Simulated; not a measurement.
# V2Li4O4, revPBE +U: a self-consistent calculation at fixed positions

Program: an electronic-structure code (development build), plane waves with its own PAW datasets. The cell is a known structure type with other elements put in, at an estimated volume. It was generated, and needn't be a real material.

## Input

Lengths are in Å, energies in eV and positions fractional. Keys for the starting density, mixing and convergence are left out.

```yaml
crystal:
  lattice:
    - [3.765588, 2.995354, 0.0]
    - [-3.765588, 2.995354, 0.0]
    - [1.882794, 1.497677, -4.708998]
  atoms:
    - { symbol: V, position: [0.0, 0.0, 0.0], spin: 2.0 }
    - { symbol: V, position: [0.5, 0.5, 0.0], spin: 2.0 }
    - { symbol: Li, position: [0.265, 0.0, 0.47], spin: 0.0 }
    - { symbol: Li, position: [0.765, 0.5, 0.47], spin: 0.0 }
    - { symbol: Li, position: [0.235, 0.5, 0.53], spin: 0.0 }
    - { symbol: Li, position: [0.735, 0.0, 0.53], spin: 0.0 }
    - { symbol: O, position: [0.393, 0.25, 0.714], spin: 0.0 }
    - { symbol: O, position: [0.893, 0.75, 0.714], spin: 0.0 }
    - { symbol: O, position: [0.107, 0.25, 0.286], spin: 0.0 }
    - { symbol: O, position: [0.607, 0.75, 0.286], spin: 0.0 }
kpoints:
  mp_grid: { grid: [4, 4, 4], shift: [0.0, 0.5, 0.5] }
magnetization:
  spin_polarized: true
scf:
  occupations: { method: fermi_dirac }
hamiltonian:
  pseudopotentials: { kind: paw }
  xc: revpbe
  hubbard:
    projectors: all-electron-ortho-atomic
    sites: [{ species: V, l: d, u_eff: 2.31 }, { species: O, l: p, u_eff: 0.0 }]
    v: [{ species: [V, O], l: [d, p], v: 0.95, r_cut: 2.417 }]
basis:
  ecutwfc: 420
```

## Result

- Free energy: -8932.7860 eV per cell, -893.2786 eV per atom (its zero depends on the PAW datasets)
- Energy extrapolated to zero smearing: -8932.7858 eV per cell
- Valence electrons: 62
- k-points at the start of the run: 32 (the crystal's symmetry wasn't imposed)
- Spin: collinear
- Total spin moment of the cell: about 0.0 μB

Electrons near each atom are the smooth valence density's integral over a sphere (radii in Å: V 1.40, Li 1.40, O 0.95). The spheres may overlap, only waves up to 11 Å⁻¹ are summed, and the values aren't ionic charges. The spin moments are the program's own, from other spheres that don't overlap.

| Atom | Electrons | Spin moment, μB |
|---|---|---|
| V 1 | 12.52 | -1.86 |
| V 2 | 12.52 | 1.86 |
| Li 3 | 3.86 | 0.00 |
| Li 4 | 3.86 | 0.00 |
| Li 5 | 3.86 | 0.00 |
| Li 6 | 3.86 | 0.00 |
| O 7 | 5.76 | 0.00 |
| O 8 | 5.76 | 0.00 |
| O 9 | 5.76 | 0.00 |
| O 10 | 5.76 | 0.00 |

Long-wave Fourier components of the smooth valence density, as its integral over the cell times exp(-iG·r), in electrons:

| h k l | d, Å | Re | Im |
|---|---|---|---|
| 0 0 1 | 4.709 | 6.95 | 0.00 |
| 1 -1 0 | 3.497 | 29.9 | 0.00 |
| 1 -1 1 | 3.497 | 29.9 | 0.00 |
| 1 1 0 | 2.854 | 4.56 | 0.00 |
| 1 1 1 | 2.854 | 4.56 | 0.00 |
| 1 -1 2 | 2.411 | 2.00 | 0.00 |
| 1 -1 -1 | 2.411 | 2.00 | 0.00 |
| 0 0 2 | 2.354 | 6.53 | 0.00 |
| 0 2 0 | 2.344 | 5.69 | 0.00 |
| 2 0 1 | 2.344 | 5.46 | 0.00 |
| 1 1 2 | 2.167 | 26.8 | 0.00 |
| 1 1 -1 | 2.167 | 26.8 | 0.00 |
| 0 2 1 | 2.099 | 9.32 | 0.00 |
| 0 2 -1 | 2.099 | 9.32 | 0.00 |

This state isn't known to be the ground state.
